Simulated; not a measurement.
# Ti2Re2Dy2, PBE +U: a self-consistent calculation at fixed positions

Program: an electronic-structure code (development build), plane waves with its own PAW datasets. The cell is a known structure type with other elements put in, at an estimated volume. It was generated, and needn't be a real material.

## Input

Lengths are in Å, energies in eV and positions fractional. Keys for the starting density, mixing and convergence are left out.

```yaml
crystal:
  lattice:
    - [3.96648906, 0.0, 0.0]
    - [0.0, 3.96648906, 0.0]
    - [0.0, 0.0, 7.47871114]
  atoms:
    - { symbol: Ti, position: [0.75, 0.25, 0.0], spin: 1.0 }
    - { symbol: Ti, position: [0.25, 0.75, 0.0], spin: 1.0 }
    - { symbol: Re, position: [0.25, 0.25, 0.259], spin: 2.0 }
    - { symbol: Re, position: [0.75, 0.75, 0.741], spin: 2.0 }
    - { symbol: Dy, position: [0.25, 0.25, 0.656], spin: 5.0 }
    - { symbol: Dy, position: [0.75, 0.75, 0.344], spin: 5.0 }
kpoints:
  mp_grid: { grid: [5, 5, 3], shift: [0.0, 0.0, 0.0] }
magnetization:
  spin_polarized: true
scf:
  occupations: { method: fermi_dirac }
hamiltonian:
  pseudopotentials: { kind: paw }
  xc: pbe
  hubbard:
    projectors: atomic
    sites:
      - { species: Dy, l: f, u_eff: 3.87 }
      - { species: Re, l: d, u_eff: 1.44 }
      - { species: Ti, l: d, u_eff: 3.43 }
basis:
  ecutwfc: 420
```

## Result

- Free energy: -47933.6516 eV per cell, -7988.9419 eV per atom (its zero depends on the PAW datasets)
- Energy extrapolated to zero smearing: -47933.5681 eV per cell
- Valence electrons: 94
- k-points at the start of the run: 38 (the crystal's symmetry wasn't imposed)
- Spin: collinear
- Total spin moment of the cell: about 11.2 μB

Electrons near each atom are the smooth valence density's integral over a sphere (radii in Å: Ti 1.40, Re 1.40, Dy 1.40). The spheres may overlap, only waves up to 11 Å⁻¹ are summed, and the values aren't ionic charges. The spin moments are the program's own, from other spheres that don't overlap.

| Atom | Electrons | Spin moment, μB |
|---|---|---|
| Ti 1 | 11.02 | 0.94 |
| Ti 2 | 11.02 | 0.94 |
| Re 3 | 13.81 | -0.62 |
| Re 4 | 13.81 | -0.62 |
| Dy 5 | 17.98 | 5.05 |
| Dy 6 | 17.98 | 5.05 |

Long-wave Fourier components of the smooth valence density, as its integral over the cell times exp(-iG·r), in electrons:

| h k l | d, Å | Re | Im |
|---|---|---|---|
| 0 0 2 | 3.739 | -14.3 | 0.00 |
| 0 1 1 | 3.504 | 3.80 | 0.00 |
| 0 1 -1 | 3.504 | -3.80 | 0.00 |
| 1 0 1 | 3.504 | 3.80 | 0.00 |
| 1 0 -1 | 3.504 | -3.80 | 0.00 |
| 1 1 0 | 2.805 | -25.3 | 0.00 |
| 1 -1 0 | 2.805 | 25.3 | 0.00 |
| 0 1 2 | 2.721 | -19.9 | 0.00 |
| 0 1 -2 | 2.721 | 19.9 | 0.00 |
| 1 0 2 | 2.721 | -19.9 | 0.00 |
| 1 0 -2 | 2.721 | 19.9 | 0.00 |
| 1 1 1 | 2.626 | 26.2 | -0.01 |
| 1 1 -1 | 2.626 | 26.2 | 0.01 |
| 1 -1 1 | 2.626 | -26.2 | -0.01 |

This state isn't known to be the ground state. An open f shell has many self-consistent states, and a run often ends in a higher one.
